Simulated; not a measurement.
# Tl2Se4Al2, PBEsol: a self-consistent calculation at fixed positions

Program: an electronic-structure code (development build), plane waves with its own PAW datasets. The cell is strained, with displaced atoms. It was generated, and needn't be a real material.

## Input

Lengths are in Å, energies in eV and positions fractional. Keys for the starting density, mixing and convergence are left out.

```yaml
crystal:
  lattice:
    - [0.061123, -0.077274, 6.450532]
    - [4.209495, -4.225685, 3.314223]
    - [3.974878, 4.05219, -3.235648]
  atoms:
    - { symbol: Tl, position: [0.293774, 0.978246, 0.045962] }
    - { symbol: Tl, position: [0.740387, 0.021322, 0.007272] }
    - { symbol: Se, position: [0.642015, 0.541115, 0.87143] }
    - { symbol: Se, position: [0.211006, 0.102284, 0.507276] }
    - { symbol: Se, position: [0.357576, 0.476938, 0.159946] }
    - { symbol: Se, position: [0.834353, 0.823671, 0.492611] }
    - { symbol: Al, position: [0.698738, 0.499985, 0.48311] }
    - { symbol: Al, position: [0.298776, 0.497035, 0.525959] }
kpoints:
  mp_grid: { grid: [4, 3, 3], shift: [0.0, 0.0, 0.5] }
magnetization:
  spin_polarized: false
scf:
  occupations: { method: fermi_dirac }
  lower_state_search: "off"
hamiltonian:
  pseudopotentials: { kind: paw }
  xc: pbesol
basis:
  ecutwfc: 420
```

## Result

- Free energy: -45340.5627 eV per cell, -5667.5703 eV per atom (its zero depends on the PAW datasets)
- Energy extrapolated to zero smearing: -45340.5588 eV per cell
- Valence electrons: 96
- k-points at the start of the run: 19
- Spin: not polarised

Electrons near each atom are the smooth valence density's integral over a sphere (radii in Å: Tl 1.40, Se 1.40, Al 1.40). The spheres may overlap, only waves up to 11 Å⁻¹ are summed, and the values aren't ionic charges.

| Atom | Electrons |
|---|---|
| Tl 1 | 11.19 |
| Tl 2 | 11.17 |
| Se 3 | 14.99 |
| Se 4 | 14.81 |
| Se 5 | 15.09 |
| Se 6 | 14.90 |
| Al 7 | 2.02 |
| Al 8 | 1.97 |

Long-wave Fourier components of the smooth valence density, as its integral over the cell times exp(-iG·r), in electrons:

| h k l | d, Å | Re | Im |
|---|---|---|---|
| 0 1 0 | 5.914 | 7.51 | 5.81 |
| 0 0 1 | 5.670 | 6.16 | -5.10 |
| 1 1 -1 | 5.126 | 1.52 | 0.64 |
| 1 1 0 | 5.109 | 0.03 | -1.84 |
| 1 0 -1 | 5.019 | -5.61 | 2.28 |
| 1 0 0 | 5.010 | -11.2 | -1.17 |
| 0 1 -1 | 4.097 | -8.90 | -1.51 |
| 0 1 1 | 4.089 | -14.5 | -3.55 |
| 1 2 -1 | 3.268 | 38.2 | 7.08 |
| 1 2 0 | 3.262 | -26.4 | -6.62 |
| 2 1 -1 | 3.224 | 29.1 | 0.40 |
| 1 -1 -1 | 3.186 | -23.9 | 7.77 |
| 1 -1 0 | 3.185 | 33.5 | -6.41 |
| 1 1 -2 | 3.162 | -27.4 | -3.18 |

This state isn't known to be the ground state.
